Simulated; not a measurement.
# Ta2S4, r2SCAN: a self-consistent calculation at fixed positions

Program: an electronic-structure code (development build), plane waves with its own PAW datasets. The cell is a known structure type with other elements put in, at an estimated volume, with no exact symmetry. It was generated, and needn't be a real material.

## Input

Lengths are in Å, energies in eV and positions fractional. Keys for the starting density, mixing and convergence are left out.

```yaml
crystal:
  lattice:
    - [3.10897278, 0.05030982, 0.10378287]
    - [-1.51091585, 2.71154808, -0.06411819]
    - [0.37883669, -0.05153577, 12.47950191]
  atoms:
    - { symbol: Ta, position: [0.010515, 0.997914, 0.250142] }
    - { symbol: Ta, position: [0.980283, 0.003589, 0.749536] }
    - { symbol: S, position: [0.332951, 0.666047, 0.116303] }
    - { symbol: S, position: [0.653304, 0.324637, 0.623184] }
    - { symbol: S, position: [0.334825, 0.670164, 0.381382] }
    - { symbol: S, position: [0.660564, 0.342456, 0.878229] }
kpoints:
  mp_grid: { grid: [7, 7, 2], shift: [0.5, 0.5, 0.5] }
magnetization:
  spin_polarized: false
scf:
  occupations: { method: fermi_dirac, width: 0.0393 }
  lower_state_search: "off"
hamiltonian:
  pseudopotentials: { kind: paw }
  xc: r2scan
basis:
  ecutwfc: 500
```

## Result

- Free energy: -23517.9489 eV per cell, -3919.6581 eV per atom (its zero depends on the PAW datasets)
- Energy extrapolated to zero smearing: -23517.9358 eV per cell
- Valence electrons: 50
- k-points at the start of the run: 49
- Spin: not polarised

Electrons near each atom are the smooth valence density's integral over a sphere (radii in Å: Ta 1.40, S 1.32). The spheres may overlap, only waves up to 11 Å⁻¹ are summed, and the values aren't ionic charges.

| Atom | Electrons |
|---|---|
| Ta 1 | 11.52 |
| Ta 2 | 11.66 |
| S 3 | 5.53 |
| S 4 | 5.62 |
| S 5 | 5.55 |
| S 6 | 5.60 |

Long-wave Fourier components of the smooth valence density, as the integral over the cell of the density times exp(-iG·r), in electrons:

| h k l | d, Å | Re | Im |
|---|---|---|---|
| 0 0 1 | 12.459 | 0.04 | 0.26 |
| 0 0 2 | 6.230 | -20.4 | -0.03 |
| 0 0 3 | 4.153 | 0.31 | -0.49 |
| 0 0 4 | 3.115 | 2.61 | -0.01 |
| 1 0 0 | 2.738 | 7.00 | 0.22 |
| 0 1 0 | 2.736 | 7.32 | -0.04 |
| 1 0 1 | 2.703 | -6.16 | -0.20 |
| 0 1 -1 | 2.678 | -5.53 | 0.14 |
| 0 1 1 | 2.666 | 5.05 | 0.01 |
| 1 -1 0 | 2.662 | 7.24 | 0.23 |
| 1 0 -1 | 2.646 | 5.97 | 0.24 |
| 1 -1 1 | 2.636 | 3.77 | 0.06 |
| 1 -1 -1 | 2.572 | -3.42 | -0.11 |
| 1 0 2 | 2.555 | -10.9 | -0.48 |

This state isn't known to be the ground state.
